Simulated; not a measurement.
# K4I2Cu2, a composed functional: a self-consistent calculation at fixed positions

Program: an electronic-structure code (development build), plane waves with its own PAW datasets. The cell is a known structure type with other elements put in, then strained and with its atoms displaced. It was generated, and needn't be a real material.

## Input

Lengths are in Å, energies in eV and positions fractional. Keys for the starting density, mixing and convergence are left out.

```yaml
crystal:
  lattice:
    - [7.60015, -0.003998, 0.002612]
    - [-0.002452, 4.658717, 0.002736]
    - [0.002742, 0.004614, 7.856435]
  atoms:
    - { symbol: K, position: [0.51156, 0.025191, 0.740263] }
    - { symbol: K, position: [0.000297, 0.500604, 0.767586] }
    - { symbol: K, position: [0.522379, 0.972402, 0.243526] }
    - { symbol: K, position: [0.010364, 0.508146, 0.259642] }
    - { symbol: I, position: [0.171122, 0.976053, 0.497149] }
    - { symbol: I, position: [0.343424, 0.524292, 0.020655] }
    - { symbol: Cu, position: [0.67737, 0.482676, 0.481657] }
    - { symbol: Cu, position: [0.858302, 0.9818, 0.007227] }
kpoints:
  mp_grid: { grid: [1, 2, 1], shift: [0, 0, 0] }
magnetization:
  spin_polarized: false
scf:
  occupations: { method: fermi_dirac }
hamiltonian:
  pseudopotentials: { kind: paw }
  xc: { preset: r2scan0, exx: 0.245 }
basis:
  ecutwfc: 500
```

## Result

The hybrid ran on the mesh above. Its free energy and density were then corrected to a 3×4×3 mesh, by adding the change that an r2SCAN run showed between the two meshes.

- Free energy: -34487.8218 eV per cell, -4310.9777 eV per atom (its zero depends on the PAW datasets)
- Valence electrons: 108
- k-points at the start of the run: 2
- Spin: not polarised

Electrons near each atom are the smooth valence density's integral over a sphere (radii in Å: K 1.40, I 1.40, Cu 1.40). The spheres may overlap, only waves up to 11 Å⁻¹ are summed, and the values aren't ionic charges.

| Atom | Electrons |
|---|---|
| K 1 | 7.85 |
| K 2 | 7.86 |
| K 3 | 7.89 |
| K 4 | 7.89 |
| I 5 | 15.20 |
| I 6 | 15.21 |
| Cu 7 | 18.24 |
| Cu 8 | 18.24 |

Long-wave Fourier components of the smooth valence density, as its integral over the cell times exp(-iG·r), in electrons:

| h k l | d, Å | Re | Im |
|---|---|---|---|
| 0 0 1 | 7.856 | 0.20 | -5.31 |
| 1 0 0 | 7.600 | 2.30 | 5.03 |
| 1 0 1 | 5.464 | 5.13 | 0.04 |
| 1 0 -1 | 5.461 | 3.79 | -2.45 |
| 0 1 0 | 4.659 | -0.18 | 4.66 |
| 0 1 1 | 4.009 | 9.80 | 6.28 |
| 0 1 -1 | 4.005 | 4.82 | 1.19 |
| 1 -1 0 | 3.974 | 2.26 | -2.87 |
| 1 1 0 | 3.970 | 8.89 | 1.21 |
| 0 0 2 | 3.928 | 32.1 | 0.34 |
| 2 0 0 | 3.800 | -0.84 | 0.70 |
| 1 -1 -1 | 3.547 | 4.32 | 49.1 |
| 1 1 1 | 3.545 | -0.21 | 41.7 |
| 1 -1 1 | 3.545 | 8.97 | 45.0 |

This state isn't known to be the ground state.
